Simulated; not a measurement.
# Rh2NiNa, LDA: a self-consistent calculation at fixed positions

Program: an electronic-structure code (development build), plane waves with its own PAW datasets. The cell is a known structure type with other elements put in, then strained and with its atoms displaced. It was generated, and needn't be a real material.

## Input

Lengths are in Å, energies in eV and positions fractional. Keys for the starting density, mixing and convergence are left out.

```yaml
crystal:
  lattice:
    - [0.103121, 3.028879, 2.965766]
    - [3.123096, -0.039717, 3.108605]
    - [3.004941, 3.053563, 0.078438]
  atoms:
    - { symbol: Rh, position: [0.213501, 0.330069, 0.290029] }
    - { symbol: Rh, position: [0.719773, 0.794157, 0.748629] }
    - { symbol: Ni, position: [0.95643, 0.086626, 0.999635] }
    - { symbol: Na, position: [0.49314, 0.601841, 0.478778] }
kpoints:
  mp_grid: { grid: [5, 5, 5], shift: [0.5, 0.0, 0.5] }
magnetization:
  spin_polarized: false
scf:
  occupations: { method: gaussian, width: 0.0133 }
  lower_state_search: "off"
hamiltonian:
  pseudopotentials: { kind: paw }
  xc: lda
basis:
  ecutwfc: 420
```

## Result

- Free energy: -19794.5961 eV per cell, -4948.6490 eV per atom (its zero depends on the PAW datasets)
- Energy extrapolated to zero smearing: -19794.5957 eV per cell
- Valence electrons: 61
- k-points at the start of the run: 63
- Spin: not polarised

Electrons near each atom are the smooth valence density's integral over a sphere (radii in Å: Rh 1.40, Ni 1.38, Na 1.40). The spheres may overlap, only waves up to 11 Å⁻¹ are summed, and the values aren't ionic charges.

| Atom | Electrons |
|---|---|
| Rh 1 | 16.19 |
| Rh 2 | 16.21 |
| Ni 3 | 17.75 |
| Na 4 | 9.08 |

Long-wave Fourier components of the smooth valence density, as its integral over the cell times exp(-iG·r), in electrons:

| h k l | d, Å | Re | Im |
|---|---|---|---|
| 0 1 0 | 3.607 | 4.26 | -2.27 |
| 1 1 1 | 3.545 | 12.8 | -2.28 |
| 0 0 1 | 3.421 | 4.37 | -0.53 |
| 1 0 0 | 3.384 | 7.25 | 3.67 |
| 1 0 1 | 3.061 | -1.69 | 3.03 |
| 0 1 1 | 3.006 | -0.64 | -0.08 |
| 1 1 0 | 2.991 | -2.29 | -3.56 |
| 1 2 1 | 2.203 | 21.4 | -22.4 |
| 0 1 -1 | 2.162 | 27.9 | -13.6 |
| 1 -1 0 | 2.149 | 24.0 | 19.9 |
| 1 1 2 | 2.141 | 28.4 | -10.4 |
| 2 1 1 | 2.117 | 30.0 | -3.48 |
| 1 0 -1 | 2.047 | 28.5 | 6.82 |
| 1 -1 1 | 1.865 | 3.27 | 3.57 |

This state isn't known to be the ground state.
